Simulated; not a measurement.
# K2Al2Si2O8, a composed functional: a self-consistent calculation at fixed positions

Program: an electronic-structure code (development build), plane waves with its own PAW datasets. The cell is strained, with displaced atoms. It was generated, and needn't be a real material.

## Input

Lengths are in Å, energies in eV and positions fractional. Keys for the starting density, mixing and convergence are left out.

```yaml
crystal:
  lattice:
    - [5.133983, -0.00088, 0.001564]
    - [-2.567753, 4.420818, -0.01144]
    - [0.002637, -0.020753, 8.656075]
  atoms:
    - { symbol: K, position: [0.99534, 0.014996, 0.254752] }
    - { symbol: K, position: [0.982461, 0.002871, 0.754615] }
    - { symbol: Al, position: [0.337229, 0.658319, 0.064012] }
    - { symbol: Al, position: [0.64909, 0.318122, 0.566443] }
    - { symbol: Si, position: [0.346595, 0.68151, 0.441934] }
    - { symbol: Si, position: [0.670076, 0.340714, 0.937731] }
    - { symbol: O, position: [0.304634, 0.662079, 0.229173] }
    - { symbol: O, position: [0.672673, 0.33024, 0.731163] }
    - { symbol: O, position: [0.630011, 0.010751, 0.006407] }
    - { symbol: O, position: [0.574136, 0.590486, 0.505217] }
    - { symbol: O, position: [0.984833, 0.599107, 0.00373] }
    - { symbol: O, position: [0.405298, 0.983301, 0.499099] }
    - { symbol: O, position: [0.408945, 0.410586, 0.997255] }
    - { symbol: O, position: [0.017078, 0.396845, 0.496542] }
kpoints:
  mp_grid: { grid: [4, 4, 2], shift: [0.0, 0.0, 0.5] }
magnetization:
  spin_polarized: false
scf:
  occupations: { method: fermi_dirac }
  lower_state_search: "off"
hamiltonian:
  pseudopotentials: { kind: paw }
  xc: { exchange: { b88: 0.36, slater: 0.64 }, correlation: pbesol }
basis:
  ecutwfc: 420
```

## Result

- Free energy: -9727.8116 eV per cell, -694.8437 eV per atom (its zero depends on the PAW datasets)
- Energy extrapolated to zero smearing: -9727.8116 eV per cell
- Valence electrons: 80
- k-points at the start of the run: 16
- Spin: not polarised

Electrons near each atom are the smooth valence density's integral over a sphere (radii in Å: K 1.40, Al 1.40, Si 1.40, O 0.95). The spheres may overlap, only waves up to 11 Å⁻¹ are summed, and the values aren't ionic charges.

| Atom | Electrons |
|---|---|
| K 1 | 7.83 |
| K 2 | 7.83 |
| Al 3 | 6.69 |
| Al 4 | 6.48 |
| Si 5 | 7.44 |
| Si 6 | 6.52 |
| O 7 | 5.92 |
| O 8 | 5.96 |
| O 9 | 5.82 |
| O 10 | 5.94 |
| O 11 | 5.89 |
| O 12 | 6.03 |
| O 13 | 5.94 |
| O 14 | 5.83 |

Long-wave Fourier components of the smooth valence density, as the integral over the cell of the density times exp(-iG·r), in electrons:

| h k l | d, Å | Re | Im |
|---|---|---|---|
| 0 0 1 | 8.656 | 0.06 | -0.16 |
| 1 -1 0 | 4.440 | -2.33 | 3.34 |
| 1 0 0 | 4.439 | -1.34 | 1.00 |
| 0 1 0 | 4.420 | -2.47 | -0.69 |
| 0 0 2 | 4.328 | 13.2 | -1.72 |
| 1 -1 1 | 3.956 | 11.0 | -0.45 |
| 1 0 -1 | 3.953 | 12.9 | 3.51 |
| 1 0 1 | 3.947 | -10.3 | 1.47 |
| 1 -1 -1 | 3.946 | -9.54 | -2.43 |
| 0 1 -1 | 3.944 | -10.6 | -0.09 |
| 0 1 1 | 3.929 | 9.78 | -0.23 |
| 1 -1 2 | 3.104 | -11.0 | 2.47 |
| 1 0 -2 | 3.102 | -13.9 | -1.89 |
| 0 1 -2 | 3.100 | -13.4 | -0.45 |

This state isn't known to be the ground state.
